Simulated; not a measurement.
# NH2, r2SCAN: a self-consistent calculation at fixed positions

Program: an electronic-structure code (development build), plane waves with its own PAW datasets. The system is an isolated atom, molecule or cluster in a periodic box.

## Input

Lengths are in Å, energies in eV and positions fractional. Keys for the starting density, mixing and convergence are left out.

```yaml
crystal:
  lattice:
    - [10.064633, 0.0, 0.0]
    - [0.0, 10.203646, 0.0]
    - [0.0, 0.0, 10.81271]
  atoms:
    - { symbol: "N", position: [0.500743093, 0.460344786, 0.481057484], spin: 1.0 }
    - { symbol: H, position: [0.466974359, 0.495859107, 0.563049419] }
    - { symbol: H, position: [0.533025641, 0.539655214, 0.436950581] }
kpoints:
  mp_grid: { grid: [1, 1, 1], shift: [0.0, 0.0, 0.0] }
magnetization:
  spin_polarized: true
scf:
  occupations: { method: gaussian, width: 0.1121 }
hamiltonian:
  pseudopotentials: { kind: paw }
  xc: r2scan
basis:
  ecutwfc: 500
```

## Result

- Free energy: -415.2077 eV per cell, -138.4026 eV per atom (its zero depends on the PAW datasets)
- Energy extrapolated to zero smearing: -415.2077 eV per cell
- Valence electrons: 7
- k-points at the start of the run: 1
- Spin: collinear
- Total spin moment of the cell: about 1.0 μB

Electrons near each atom are the smooth valence density's integral over a sphere (radii in Å: N 1.02, H 0.66). The spheres may overlap, only waves up to 11 Å⁻¹ are summed, and the values aren't ionic charges. The spin moments are the program's own, from other spheres that don't overlap.

| Atom | Electrons | Spin moment, μB |
|---|---|---|
| N 1 | 5.01 | 0.23 |
| H 2 | 0.97 | -0.01 |
| H 3 | 1.02 | -0.01 |

Long-wave Fourier components of the smooth valence density, as its integral over the cell times exp(-iG·r), in electrons:

| h k l | d, Å | Re | Im |
|---|---|---|---|
| 0 0 1 | 10.813 | -6.60 | -0.64 |
| 0 1 0 | 10.204 | -6.50 | -1.17 |
| 1 0 0 | 10.065 | -6.69 | 0.02 |
| 0 1 1 | 7.421 | 6.04 | 1.70 |
| 0 1 -1 | 7.421 | 6.24 | 0.54 |
| 1 0 1 | 7.367 | 6.43 | 0.59 |
| 1 0 -1 | 7.367 | 6.20 | -0.63 |
| 1 1 0 | 7.165 | 6.19 | 1.10 |
| 1 -1 0 | 7.165 | 6.25 | -1.13 |
| 1 1 1 | 5.973 | -5.86 | -1.60 |
| 1 1 -1 | 5.973 | -5.83 | -0.51 |
| 1 -1 1 | 5.973 | -6.11 | 0.53 |
| 1 -1 -1 | 5.973 | -5.70 | 1.65 |
| 0 0 2 | 5.406 | 5.55 | 1.13 |

This state isn't known to be the ground state.
